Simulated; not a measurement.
# Bi4O4Cl4, r2SCAN: a self-consistent calculation at fixed positions

Program: an electronic-structure code (development build), plane waves with its own PAW datasets. The cell is a slab in vacuum. It was generated, and needn't be a real material.

## Input

Lengths are in Å, energies in eV and positions fractional. Keys for the starting density, mixing and convergence are left out.

```yaml
crystal:
  lattice:
    - [3.925888, 0.0, 0.0]
    - [-0.170499, 8.004526, 0.0]
    - [0.0, 0.0, 23.00192534]
  atoms:
    - { symbol: Bi, position: [0.50531, 0.179457, 0.36953428] }
    - { symbol: Bi, position: [0.473938, 0.174991, 0.53781387] }
    - { symbol: Bi, position: [0.959544, 0.848694, 0.46535264] }
    - { symbol: Bi, position: [0.020065, 0.833444, 0.63046572] }
    - { symbol: O, position: [0.967648, 0.993118, 0.3795972] }
    - { symbol: O, position: [0.92876, 0.014426, 0.54601049] }
    - { symbol: O, position: [0.500039, 0.995203, 0.47083077] }
    - { symbol: O, position: [0.422458, 0.010206, 0.62179814] }
    - { symbol: Cl, position: [0.469004, 0.654601, 0.37783346] }
    - { symbol: Cl, position: [0.528106, 0.667257, 0.5469659] }
    - { symbol: Cl, position: [0.015865, 0.365395, 0.47196296] }
    - { symbol: Cl, position: [0.9731, 0.356238, 0.62728099] }
kpoints:
  mp_grid: { grid: [5, 3, 1], shift: [0.0, 0.5, 0.0] }
magnetization:
  spin_polarized: false
scf:
  occupations: { method: fermi_dirac }
  lower_state_search: "off"
hamiltonian:
  pseudopotentials: { kind: paw }
  xc: r2scan
efield:
  axis: 3
  dipole_correction: true
basis:
  ecutwfc: 500
```

## Result

- Free energy: -56252.1311 eV per cell, -4687.6776 eV per atom (its zero depends on the PAW datasets)
- Energy extrapolated to zero smearing: -56252.0871 eV per cell
- Valence electrons: 112
- k-points at the start of the run: 8
- Spin: not polarised

Electrons near each atom are the smooth valence density's integral over a sphere (radii in Å: Bi 1.40, O 0.95, Cl 1.28). The spheres may overlap, only waves up to 11 Å⁻¹ are summed, and the values aren't ionic charges.

| Atom | Electrons |
|---|---|
| Bi 1 | 12.38 |
| Bi 2 | 12.65 |
| Bi 3 | 12.61 |
| Bi 4 | 12.52 |
| O 5 | 5.49 |
| O 6 | 5.66 |
| O 7 | 5.71 |
| O 8 | 5.58 |
| Cl 9 | 6.13 |
| Cl 10 | 6.17 |
| Cl 11 | 6.15 |
| Cl 12 | 6.12 |

Long-wave Fourier components of the smooth valence density, as the integral over the cell of the density times exp(-iG·r), in electrons:

| h k l | d, Å | Re | Im |
|---|---|---|---|
| 0 0 1 | 23.002 | -92.5 | 1.92 |
| 0 0 2 | 11.501 | 46.4 | -3.08 |
| 0 1 0 | 8.005 | 34.1 | -0.94 |
| 0 0 3 | 7.667 | -1.53 | 3.21 |
| 0 1 1 | 7.560 | -34.4 | 1.34 |
| 0 1 -1 | 7.560 | -22.7 | 0.22 |
| 0 1 2 | 6.570 | 21.3 | -1.41 |
| 0 1 -2 | 6.570 | 9.36 | 0.39 |
| 0 0 4 | 5.750 | -19.2 | -2.64 |
| 0 1 3 | 5.537 | -0.90 | 1.42 |
| 0 1 -3 | 5.537 | -2.91 | -0.34 |
| 0 1 4 | 4.670 | -15.8 | -1.53 |
| 0 1 -4 | 4.670 | 5.93 | -0.53 |
| 0 0 5 | 4.600 | 11.8 | 1.87 |

This state isn't known to be the ground state.
